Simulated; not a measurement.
# ReO6YEr2, r2SCAN: a self-consistent calculation at fixed positions

Program: an electronic-structure code (development build), plane waves with its own PAW datasets. The cell is a known structure type with other elements put in, at an estimated volume. It was generated, and needn't be a real material.

## Input

Lengths are in Å, energies in eV and positions fractional. Keys for the starting density, mixing and convergence are left out.

```yaml
crystal:
  lattice:
    - [0.0, 4.02694, 4.02694]
    - [4.02694, 0.0, 4.02694]
    - [4.02694, 4.02694, 0.0]
  atoms:
    - { symbol: Re, position: [0.0, 0.0, 0.0] }
    - { symbol: O, position: [0.75, 0.25, 0.25] }
    - { symbol: O, position: [0.25, 0.75, 0.25] }
    - { symbol: O, position: [0.25, 0.75, 0.75] }
    - { symbol: O, position: [0.75, 0.25, 0.75] }
    - { symbol: O, position: [0.25, 0.25, 0.75] }
    - { symbol: O, position: [0.75, 0.75, 0.25] }
    - { symbol: "Y", position: [0.5, 0.5, 0.5] }
    - { symbol: Er, position: [0.25, 0.25, 0.25] }
    - { symbol: Er, position: [0.75, 0.75, 0.75] }
kpoints:
  mp_grid: { grid: [4, 4, 4], shift: [0.0, 0.0, 0.0] }
magnetization:
  spin_polarized: false
scf:
  occupations: { method: cold, width: 0.197 }
hamiltonian:
  pseudopotentials: { kind: paw }
  xc: r2scan
total_charge: 2
basis:
  ecutwfc: 500
```

## Result

- Free energy: -42381.6479 eV per cell, -4238.1648 eV per atom (its zero depends on the PAW datasets)
- Energy extrapolated to zero smearing: -42381.5341 eV per cell
- Valence electrons: 104
- k-points at the start of the run: 36 (the crystal's symmetry wasn't imposed)
- Spin: not polarised

Electrons near each atom are the smooth valence density's integral over a sphere (radii in Å: Re 1.40, O 0.95, Y 1.40, Er 1.40). The spheres may overlap, only waves up to 11 Å⁻¹ are summed, and the values aren't ionic charges.

| Atom | Electrons |
|---|---|
| Re 1 | 13.74 |
| O 2 | 5.71 |
| O 3 | 5.71 |
| O 4 | 5.71 |
| O 5 | 5.71 |
| O 6 | 5.71 |
| O 7 | 5.71 |
| Y 8 | 10.04 |
| Er 9 | 19.55 |
| Er 10 | 19.55 |

Long-wave Fourier components of the smooth valence density, as its integral over the cell times exp(-iG·r), in electrons:

| h k l | d, Å | Re | Im |
|---|---|---|---|
| 0 0 1 | 4.650 | 3.27 | 0.00 |
| 0 1 0 | 4.650 | 3.27 | 0.00 |
| 1 0 0 | 4.650 | 3.27 | 0.00 |
| 1 1 1 | 4.650 | 3.27 | 0.00 |
| 0 1 1 | 4.027 | -6.11 | 0.00 |
| 1 0 1 | 4.027 | -6.11 | 0.00 |
| 1 1 0 | 4.027 | -6.11 | 0.00 |
| 1 2 1 | 2.848 | 31.9 | 0.00 |
| 2 1 1 | 2.848 | 31.9 | 0.00 |
| 0 1 -1 | 2.848 | 31.9 | 0.00 |
| 1 0 -1 | 2.848 | 31.9 | 0.00 |
| 1 1 2 | 2.848 | 31.9 | 0.00 |
| 1 -1 0 | 2.848 | 31.9 | 0.00 |
| 0 1 2 | 2.428 | 2.07 | 0.00 |

This state isn't known to be the ground state.
